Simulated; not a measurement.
# O6F2Cs6C2, PBE: a self-consistent calculation at fixed positions

Program: an electronic-structure code (development build), plane waves with its own PAW datasets. The cell is a known structure type with other elements put in, then strained and with its atoms displaced. It was generated, and needn't be a real material.

## Input

Lengths are in Å, energies in eV and positions fractional. Keys for the starting density, mixing and convergence are left out.

```yaml
crystal:
  lattice:
    - [3.955276, 2.279912, 5.904652]
    - [-3.935566, 2.282894, 5.890323]
    - [0.012437, -4.557887, 5.895588]
  atoms:
    - { symbol: O, position: [0.91941, 0.758307, 0.577283] }
    - { symbol: O, position: [0.576648, 0.905893, 0.76262] }
    - { symbol: O, position: [0.74658, 0.577748, 0.915688] }
    - { symbol: O, position: [0.079424, 0.252295, 0.419401] }
    - { symbol: O, position: [0.408045, 0.091269, 0.245117] }
    - { symbol: O, position: [0.255532, 0.416668, 0.077982] }
    - { symbol: F, position: [0.011959, 0.997918, 0.998156] }
    - { symbol: F, position: [0.503755, 0.49585, 0.500836] }
    - { symbol: Cs, position: [0.315844, 0.739316, 0.185573] }
    - { symbol: Cs, position: [0.182818, 0.313271, 0.752122] }
    - { symbol: Cs, position: [0.748215, 0.179704, 0.317946] }
    - { symbol: Cs, position: [0.68294, 0.243841, 0.812522] }
    - { symbol: Cs, position: [0.816814, 0.679934, 0.247735] }
    - { symbol: Cs, position: [0.238108, 0.813416, 0.68856] }
    - { symbol: C, position: [0.74692, 0.751093, 0.753116] }
    - { symbol: C, position: [0.265056, 0.254455, 0.246407] }
kpoints:
  mp_grid: { grid: [3, 3, 3], shift: [0.5, 0.0, 0.5] }
magnetization:
  spin_polarized: false
scf:
  occupations: { method: fermi_dirac }
  lower_state_search: "off"
hamiltonian:
  pseudopotentials: { kind: paw }
  xc: pbe
basis:
  ecutwfc: 420
```

## Result

- Free energy: -39557.0475 eV per cell, -2472.3155 eV per atom (its zero depends on the PAW datasets)
- Energy extrapolated to zero smearing: -39557.0475 eV per cell
- Valence electrons: 112
- k-points at the start of the run: 14
- Spin: not polarised

Electrons near each atom are the smooth valence density's integral over a sphere (radii in Å: O 0.95, F 0.96, Cs 1.40, C 1.06). The spheres may overlap, only waves up to 11 Å⁻¹ are summed, and the values aren't ionic charges.

| Atom | Electrons |
|---|---|
| O 1 | 5.81 |
| O 2 | 5.93 |
| O 3 | 5.87 |
| O 4 | 5.77 |
| O 5 | 6.05 |
| O 6 | 5.91 |
| F 7 | 6.72 |
| F 8 | 6.72 |
| Cs 9 | 6.74 |
| Cs 10 | 6.74 |
| Cs 11 | 6.74 |
| Cs 12 | 6.74 |
| Cs 13 | 6.74 |
| Cs 14 | 6.74 |
| C 15 | 5.53 |
| C 16 | 5.79 |

Long-wave Fourier components of the smooth valence density, as its integral over the cell times exp(-iG·r), in electrons:

| h k l | d, Å | Re | Im |
|---|---|---|---|
| 1 0 0 | 6.381 | 0.01 | -0.80 |
| 0 0 1 | 6.378 | 0.74 | 0.35 |
| 0 1 0 | 6.371 | -0.53 | -0.21 |
| 1 1 1 | 5.897 | 0.05 | -0.34 |
| 1 0 1 | 5.417 | -5.94 | -0.63 |
| 1 1 0 | 5.412 | -4.03 | 0.49 |
| 0 1 1 | 5.398 | -5.14 | 1.13 |
| 0 1 -1 | 3.949 | 12.0 | -0.18 |
| 1 0 -1 | 3.947 | 10.6 | -1.13 |
| 1 -1 0 | 3.945 | 12.7 | -0.91 |
| 2 1 1 | 3.719 | 30.1 | -0.72 |
| 1 1 2 | 3.713 | 30.4 | -0.78 |
| 1 2 1 | 3.709 | 30.4 | -0.37 |
| 1 -1 1 | 3.358 | -0.47 | -0.23 |

This state isn't known to be the ground state.
